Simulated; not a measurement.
# NaPb3Be2F8, a composed functional: a self-consistent calculation at fixed positions

Program: an electronic-structure code (development build), plane waves with its own PAW datasets. The cell is a known structure type with other elements put in, at an estimated volume. It was generated, and needn't be a real material.

## Input

Lengths are in Å, energies in eV and positions fractional. Keys for the starting density, mixing and convergence are left out.

```yaml
crystal:
  lattice:
    - [5.585489, 0.0, 0.0]
    - [-2.792745, 4.837178, 0.0]
    - [0.0, 0.0, 7.270277]
  atoms:
    - { symbol: Na, position: [0.0, 0.0, 0.0] }
    - { symbol: Pb, position: [0.0, 0.0, 0.5] }
    - { symbol: Pb, position: [0.3333, 0.6667, 0.145] }
    - { symbol: Pb, position: [0.6667, 0.3333, 0.855] }
    - { symbol: Be, position: [0.3333, 0.6667, 0.743] }
    - { symbol: Be, position: [0.6667, 0.3333, 0.257] }
    - { symbol: F, position: [0.3333, 0.6667, 0.542] }
    - { symbol: F, position: [0.6667, 0.3333, 0.458] }
    - { symbol: F, position: [0.188, 0.812, 0.827] }
    - { symbol: F, position: [0.188, 0.376, 0.827] }
    - { symbol: F, position: [0.624, 0.812, 0.827] }
    - { symbol: F, position: [0.812, 0.188, 0.173] }
    - { symbol: F, position: [0.376, 0.188, 0.173] }
    - { symbol: F, position: [0.812, 0.624, 0.173] }
kpoints:
  mp_grid: { grid: [4, 4, 3], shift: [0.0, 0.0, 0.5] }
magnetization:
  spin_polarized: false
scf:
  occupations: { method: gaussian, width: 0.1785 }
  lower_state_search: "off"
hamiltonian:
  pseudopotentials: { kind: paw }
  xc: { exchange: r2scan, correlation: pbesol }
basis:
  ecutwfc: 500
```

## Result

- Free energy: -43984.8193 eV per cell, -3141.7728 eV per atom (its zero depends on the PAW datasets)
- Energy extrapolated to zero smearing: -43984.7736 eV per cell
- Valence electrons: 111
- k-points at the start of the run: 17
- Spin: not polarised

Electrons near each atom are the smooth valence density's integral over a sphere (radii in Å: Na 1.40, Pb 1.40, Be 1.31, F 0.96). The spheres may overlap, only waves up to 11 Å⁻¹ are summed, and the values aren't ionic charges.

| Atom | Electrons |
|---|---|
| Na 1 | 8.61 |
| Pb 2 | 11.77 |
| Pb 3 | 11.82 |
| Pb 4 | 11.82 |
| Be 5 | 6.70 |
| Be 6 | 6.70 |
| F 7 | 6.81 |
| F 8 | 6.81 |
| F 9 | 6.82 |
| F 10 | 6.82 |
| F 11 | 6.82 |
| F 12 | 6.82 |
| F 13 | 6.82 |
| F 14 | 6.82 |

Long-wave Fourier components of the smooth valence density, as its integral over the cell times exp(-iG·r), in electrons:

| h k l | d, Å | Re | Im |
|---|---|---|---|
| 0 0 1 | 7.270 | 16.6 | 0.00 |
| 0 1 0 | 4.837 | 0.81 | 0.00 |
| 1 0 0 | 4.837 | 0.81 | 0.00 |
| 1 -1 0 | 4.837 | 0.79 | 0.00 |
| 0 1 1 | 4.027 | -5.46 | 0.00 |
| 0 1 -1 | 4.027 | 2.28 | 0.00 |
| 1 0 1 | 4.027 | 2.28 | 0.00 |
| 1 0 -1 | 4.027 | -5.46 | 0.00 |
| 1 -1 1 | 4.027 | -5.47 | 0.00 |
| 1 -1 -1 | 4.027 | 2.29 | 0.00 |
| 0 0 2 | 3.635 | 0.26 | 0.00 |
| 0 1 2 | 2.906 | 17.7 | 0.00 |
| 0 1 -2 | 2.906 | 4.26 | 0.00 |
| 1 0 2 | 2.906 | 4.26 | 0.00 |

This state isn't known to be the ground state.
